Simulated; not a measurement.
# Zr2Pt6I2N2Ho2, r2SCAN +U: a self-consistent calculation at fixed positions

Program: an electronic-structure code (development build), plane waves with its own PAW datasets. The cell is a stack of two films. It was generated, and needn't be a real material.

## Input

Lengths are in Å, energies in eV and positions fractional. Keys for the starting density, mixing and convergence are left out.

```yaml
crystal:
  lattice:
    - [3.97227, -0.0039, -0.048254]
    - [0.0039, -3.96724, 0.077787]
    - [-0.213912, -0.344836, 17.792958]
  atoms:
    - { symbol: Zr, position: [0.685057, 0.750164, 0.050776] }
    - { symbol: Zr, position: [0.665107, 0.755616, 0.281485] }
    - { symbol: Pt, position: [0.668487, 0.231128, 0.156344] }
    - { symbol: Pt, position: [0.669217, 0.274305, 0.388403] }
    - { symbol: Pt, position: [0.159436, 0.217902, 0.049] }
    - { symbol: Pt, position: [0.178303, 0.215067, 0.272572] }
    - { symbol: Pt, position: [0.183294, 0.721255, 0.162497] }
    - { symbol: Pt, position: [0.128775, 0.724625, 0.402255] }
    - { symbol: I, position: [0.933076, 0.391695, 0.553872] }
    - { symbol: I, position: [0.465392, 0.859681, 0.901154] }
    - { symbol: "N", position: [0.936562, 0.892874, 0.72125] }
    - { symbol: "N", position: [0.458174, 0.426323, 0.725976] }
    - { symbol: Ho, position: [0.965974, 0.396032, 0.776982] }
    - { symbol: Ho, position: [0.387325, 0.919391, 0.663064] }
kpoints:
  mp_grid: { grid: [5, 5, 1], shift: [0.0, 0.0, 0.5] }
magnetization:
  spin_polarized: false
scf:
  occupations: { method: gaussian, width: 0.073 }
hamiltonian:
  pseudopotentials: { kind: paw }
  xc: r2scan
  hubbard:
    projectors: all-electron-ortho-atomic
    sites: [{ species: Ho, l: f, u_eff: 2.75 }]
basis:
  ecutwfc: 500
```

## Result

- Free energy: -122101.5579 eV per cell, -8721.5399 eV per atom (its zero depends on the PAW datasets)
- Energy extrapolated to zero smearing: -122101.5450 eV per cell
- Valence electrons: 218
- k-points at the start of the run: 13
- Spin: not polarised

Electrons near each atom are the smooth valence density's integral over a sphere (radii in Å: Zr 1.40, Pt 1.40, I 1.40, N 1.02, Ho 1.40). The spheres may overlap, only waves up to 11 Å⁻¹ are summed, and the values aren't ionic charges.

| Atom | Electrons |
|---|---|
| Zr 1 | 10.12 |
| Zr 2 | 10.11 |
| Pt 3 | 17.20 |
| Pt 4 | 17.02 |
| Pt 5 | 17.14 |
| Pt 6 | 17.14 |
| Pt 7 | 17.20 |
| Pt 8 | 16.91 |
| I 9 | 15.12 |
| I 10 | 15.17 |
| N 11 | 4.91 |
| N 12 | 4.88 |
| Ho 13 | 19.20 |
| Ho 14 | 19.13 |

Eigenvalues of the Hubbard occupation matrices (for one spin):

- Ho 13 4f: 0.03 0.12 0.98 0.99 1.00 1.00 1.00
- Ho 14 4f: 0.03 0.11 0.99 0.99 1.00 1.00 1.00

Long-wave Fourier components of the smooth valence density, as its integral over the cell times exp(-iG·r), in electrons:

| h k l | d, Å | Re | Im |
|---|---|---|---|
| 0 0 1 | 17.779 | 3.18 | -26.5 |
| 0 0 2 | 8.889 | -28.7 | -14.4 |
| 0 0 3 | 5.926 | 10.0 | -27.7 |
| 0 0 4 | 4.445 | -15.0 | 3.96 |
| 1 0 0 | 3.971 | 10.2 | -12.3 |
| 0 1 0 | 3.965 | 0.00 | -10.4 |
| 0 1 1 | 3.902 | 2.62 | 2.75 |
| 1 0 -1 | 3.896 | -10.4 | -3.68 |
| 1 0 1 | 3.856 | -11.5 | -7.61 |
| 0 1 -1 | 3.838 | 19.3 | 3.49 |
| 0 1 2 | 3.675 | -5.76 | -2.87 |
| 1 0 -2 | 3.659 | 7.57 | 7.04 |
| 1 0 2 | 3.594 | -8.40 | 4.14 |
| 0 1 -2 | 3.570 | 5.08 | 10.6 |

This state isn't known to be the ground state.
